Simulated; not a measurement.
# Nb6Tl2, PBE: a self-consistent calculation at fixed positions

Program: an electronic-structure code (development build), plane waves with its own PAW datasets. The cell matches entry 1521727 of the Crystallography Open Database, at 0.996 times its volume per atom.

## Input

Lengths are in Å, energies in eV and positions fractional. Keys for the starting density, mixing and convergence are left out.

```yaml
crystal:
  lattice:
    - [5.290386, 0.0, 0.0]
    - [0.0, 5.290386, 0.0]
    - [0.0, 0.0, 5.290386]
  atoms:
    - { symbol: Nb, position: [0.25, 0.0, 0.5] }
    - { symbol: Nb, position: [0.5, 0.75, 0.0] }
    - { symbol: Nb, position: [0.75, 0.0, 0.5] }
    - { symbol: Nb, position: [0.5, 0.25, 0.0] }
    - { symbol: Nb, position: [0.0, 0.5, 0.75] }
    - { symbol: Nb, position: [0.0, 0.5, 0.25] }
    - { symbol: Tl, position: [0.0, 0.0, 0.0] }
    - { symbol: Tl, position: [0.5, 0.5, 0.5] }
kpoints:
  mp_grid: { grid: [4, 4, 4], shift: [0.0, 0.0, 0.0] }
magnetization:
  spin_polarized: false
scf:
  occupations: { method: fermi_dirac }
  lower_state_search: "off"
hamiltonian:
  pseudopotentials: { kind: paw }
  xc: pbe
basis:
  ecutwfc: 420
```

## Result

- Free energy: -50200.5040 eV per cell, -6275.0630 eV per atom (its zero depends on the PAW datasets)
- Energy extrapolated to zero smearing: -50200.3289 eV per cell
- Valence electrons: 104
- k-points at the start of the run: 10
- Spin: not polarised

Electrons near each atom are the smooth valence density's integral over a sphere (radii in Å: Nb 1.40, Tl 1.40). The spheres may overlap, only waves up to 11 Å⁻¹ are summed, and the values aren't ionic charges.

| Atom | Electrons |
|---|---|
| Nb 1 | 11.43 |
| Nb 2 | 11.43 |
| Nb 3 | 11.43 |
| Nb 4 | 11.43 |
| Nb 5 | 11.43 |
| Nb 6 | 11.43 |
| Tl 7 | 11.72 |
| Tl 8 | 11.72 |

Long-wave Fourier components of the smooth valence density, as its integral over the cell times exp(-iG·r), in electrons:

| h k l | d, Å | Re | Im |
|---|---|---|---|
| 0 1 1 | 3.741 | 0.13 | 0.00 |
| 0 1 -1 | 3.741 | 0.13 | 0.00 |
| 1 0 1 | 3.741 | 0.13 | 0.00 |
| 1 0 -1 | 3.741 | 0.13 | 0.00 |
| 1 1 0 | 3.741 | 0.13 | 0.00 |
| 1 -1 0 | 3.741 | 0.13 | 0.00 |
| 0 0 2 | 2.645 | 23.5 | 0.00 |
| 0 2 0 | 2.645 | 23.5 | 0.00 |
| 2 0 0 | 2.645 | 23.5 | 0.00 |
| 0 1 2 | 2.366 | 19.7 | 0.00 |
| 0 1 -2 | 2.366 | 19.7 | 0.00 |
| 0 2 1 | 2.366 | -19.7 | 0.00 |
| 0 2 -1 | 2.366 | -19.7 | 0.00 |
| 1 0 2 | 2.366 | -19.7 | 0.00 |

This state isn't known to be the ground state.
